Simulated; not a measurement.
# Cs2Cu4Cl6, RPBE: a self-consistent calculation at fixed positions

Program: an electronic-structure code (development build), plane waves with its own PAW datasets. The cell is strained, with displaced atoms. It was generated, and needn't be a real material.

## Input

Lengths are in Å, energies in eV and positions fractional. Keys for the starting density, mixing and convergence are left out.

```yaml
crystal:
  lattice:
    - [4.760583, 6.05048, 0.05501]
    - [4.668602, -5.976983, 0.059462]
    - [-0.067425, 0.002095, -5.612654]
  atoms:
    - { symbol: Cs, position: [0.705957, 0.320829, 0.742637] }
    - { symbol: Cs, position: [0.305687, 0.675905, 0.265959] }
    - { symbol: Cu, position: [0.838086, 0.827367, 0.992875] }
    - { symbol: Cu, position: [0.162753, 0.160023, 0.499311] }
    - { symbol: Cu, position: [0.179503, 0.17831, 0.000336] }
    - { symbol: Cu, position: [0.840497, 0.857419, 0.518096] }
    - { symbol: Cl, position: [0.107306, 0.866475, 0.752391] }
    - { symbol: Cl, position: [0.871034, 0.105567, 0.270422] }
    - { symbol: Cl, position: [0.608313, 0.831553, 0.742886] }
    - { symbol: Cl, position: [0.420085, 0.170329, 0.246217] }
    - { symbol: Cl, position: [0.824797, 0.587253, 0.244728] }
    - { symbol: Cl, position: [0.159087, 0.404214, 0.748531] }
kpoints:
  mp_grid: { grid: [3, 3, 3], shift: [0.5, 0.5, 0.5] }
magnetization:
  spin_polarized: false
scf:
  occupations: { method: fermi_dirac }
  lower_state_search: "off"
hamiltonian:
  pseudopotentials: { kind: paw }
  xc: rpbe
basis:
  ecutwfc: 420
```

## Result

- Free energy: -44392.8283 eV per cell, -3699.4024 eV per atom (its zero depends on the PAW datasets)
- Energy extrapolated to zero smearing: -44392.8283 eV per cell
- Valence electrons: 136
- k-points at the start of the run: 14
- Spin: not polarised

Electrons near each atom are the smooth valence density's integral over a sphere (radii in Å: Cs 1.40, Cu 1.40, Cl 1.28). The spheres may overlap, only waves up to 11 Å⁻¹ are summed, and the values aren't ionic charges.

| Atom | Electrons |
|---|---|
| Cs 1 | 6.71 |
| Cs 2 | 6.71 |
| Cu 3 | 18.54 |
| Cu 4 | 18.34 |
| Cu 5 | 18.38 |
| Cu 6 | 18.64 |
| Cl 7 | 6.26 |
| Cl 8 | 6.26 |
| Cl 9 | 6.35 |
| Cl 10 | 6.25 |
| Cl 11 | 6.27 |
| Cl 12 | 6.29 |

Long-wave Fourier components of the smooth valence density, as its integral over the cell times exp(-iG·r), in electrons:

| h k l | d, Å | Re | Im |
|---|---|---|---|
| 1 0 0 | 7.475 | 36.9 | 0.98 |
| 0 1 0 | 7.364 | 35.5 | -0.99 |
| 1 -1 0 | 6.013 | 63.3 | 0.57 |
| 0 0 1 | 5.611 | -1.46 | 2.70 |
| 1 1 0 | 4.713 | -29.6 | 3.76 |
| 1 0 -1 | 4.528 | 0.37 | -4.10 |
| 0 1 -1 | 4.506 | -1.27 | -0.34 |
| 1 0 1 | 4.448 | -3.79 | 2.26 |
| 0 1 1 | 4.422 | -7.84 | 2.12 |
| 1 -1 1 | 4.105 | -2.81 | -1.59 |
| 1 -1 -1 | 4.101 | 3.92 | -6.64 |
| 2 0 0 | 3.738 | -38.4 | 1.77 |
| 2 -1 0 | 3.710 | 35.3 | -0.28 |
| 0 2 0 | 3.682 | -34.5 | 2.05 |

This state isn't known to be the ground state.
